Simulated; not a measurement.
# Co4O4Br4, PBE +U: a self-consistent calculation at fixed positions

Program: an electronic-structure code (development build), plane waves with its own PAW datasets. The cell is a known structure type with other elements put in, at an estimated volume. It was generated, and needn't be a real material.

## Input

Lengths are in Å, energies in eV and positions fractional. Keys for the starting density, mixing and convergence are left out.

```yaml
crystal:
  lattice:
    - [7.74065306, 0.0, 0.0]
    - [0.0, 8.2050914, 0.0]
    - [0.0, 0.0, 3.40588719]
  atoms:
    - { symbol: Co, position: [0.0, 0.097, 0.5], spin: 3.0 }
    - { symbol: Co, position: [0.5, 0.097, 0.5], spin: 3.0 }
    - { symbol: Co, position: [0.25, 0.903, 0.0], spin: 3.0 }
    - { symbol: Co, position: [0.75, 0.903, 0.0], spin: 3.0 }
    - { symbol: O, position: [0.0, 0.917, 0.0] }
    - { symbol: O, position: [0.5, 0.917, 0.0] }
    - { symbol: O, position: [0.25, 0.083, 0.5] }
    - { symbol: O, position: [0.75, 0.083, 0.5] }
    - { symbol: Br, position: [0.0, 0.305, 0.0] }
    - { symbol: Br, position: [0.5, 0.305, 0.0] }
    - { symbol: Br, position: [0.25, 0.695, 0.5] }
    - { symbol: Br, position: [0.75, 0.695, 0.5] }
kpoints:
  mp_grid: { grid: [3, 3, 5], shift: [0.5, 0.5, 0.0] }
magnetization:
  spin_polarized: true
scf:
  occupations: { method: fermi_dirac }
hamiltonian:
  pseudopotentials: { kind: paw }
  xc: pbe
  hubbard:
    projectors: all-electron-ortho-atomic
    sites: [{ species: Co, l: d, u: 5.94, j: 0.97 }]
basis:
  ecutwfc: 420
```

## Result

- Free energy: -33895.8192 eV per cell, -2824.6516 eV per atom (its zero depends on the PAW datasets)
- Energy extrapolated to zero smearing: -33895.7014 eV per cell
- Valence electrons: 120
- k-points at the start of the run: 23 (the crystal's symmetry wasn't imposed)
- Spin: collinear
- Total spin moment of the cell: about 8.0 μB

Electrons near each atom are the smooth valence density's integral over a sphere (radii in Å: Co 1.39, O 0.95, Br 1.40). The spheres may overlap, only waves up to 11 Å⁻¹ are summed, and the values aren't ionic charges. The spin moments are the program's own, from other spheres that don't overlap.

| Atom | Electrons | Spin moment, μB |
|---|---|---|
| Co 1 | 16.64 | 2.24 |
| Co 2 | 16.64 | 2.25 |
| Co 3 | 16.64 | 2.24 |
| Co 4 | 16.64 | 2.25 |
| O 5 | 5.60 | -0.23 |
| O 6 | 5.60 | -0.22 |
| O 7 | 5.60 | -0.23 |
| O 8 | 5.60 | -0.22 |
| Br 9 | 6.07 | -0.16 |
| Br 10 | 6.07 | -0.15 |
| Br 11 | 6.07 | -0.16 |
| Br 12 | 6.07 | -0.15 |

Long-wave Fourier components of the smooth valence density, as its integral over the cell times exp(-iG·r), in electrons:

| h k l | d, Å | Re | Im |
|---|---|---|---|
| 0 1 0 | 8.205 | 64.4 | 0.00 |
| 0 2 0 | 4.103 | 16.1 | 0.00 |
| 2 1 0 | 3.500 | 0.00 | -34.1 |
| 2 -1 0 | 3.500 | 0.00 | 34.1 |
| 0 1 1 | 3.146 | 0.00 | 26.3 |
| 0 1 -1 | 3.146 | 0.00 | 26.3 |
| 1 -1 1 | 2.914 | 0.02 | 0.02 |
| 1 -1 -1 | 2.914 | 0.02 | 0.02 |
| 2 2 0 | 2.815 | 0.00 | -24.3 |
| 2 -2 0 | 2.815 | 0.00 | 24.3 |
| 0 3 0 | 2.735 | -4.07 | 0.00 |
| 0 2 1 | 2.620 | 0.00 | 62.5 |
| 0 2 -1 | 2.620 | 0.00 | 62.5 |
| 2 0 1 | 2.557 | -21.8 | 0.00 |

This state isn't known to be the ground state.
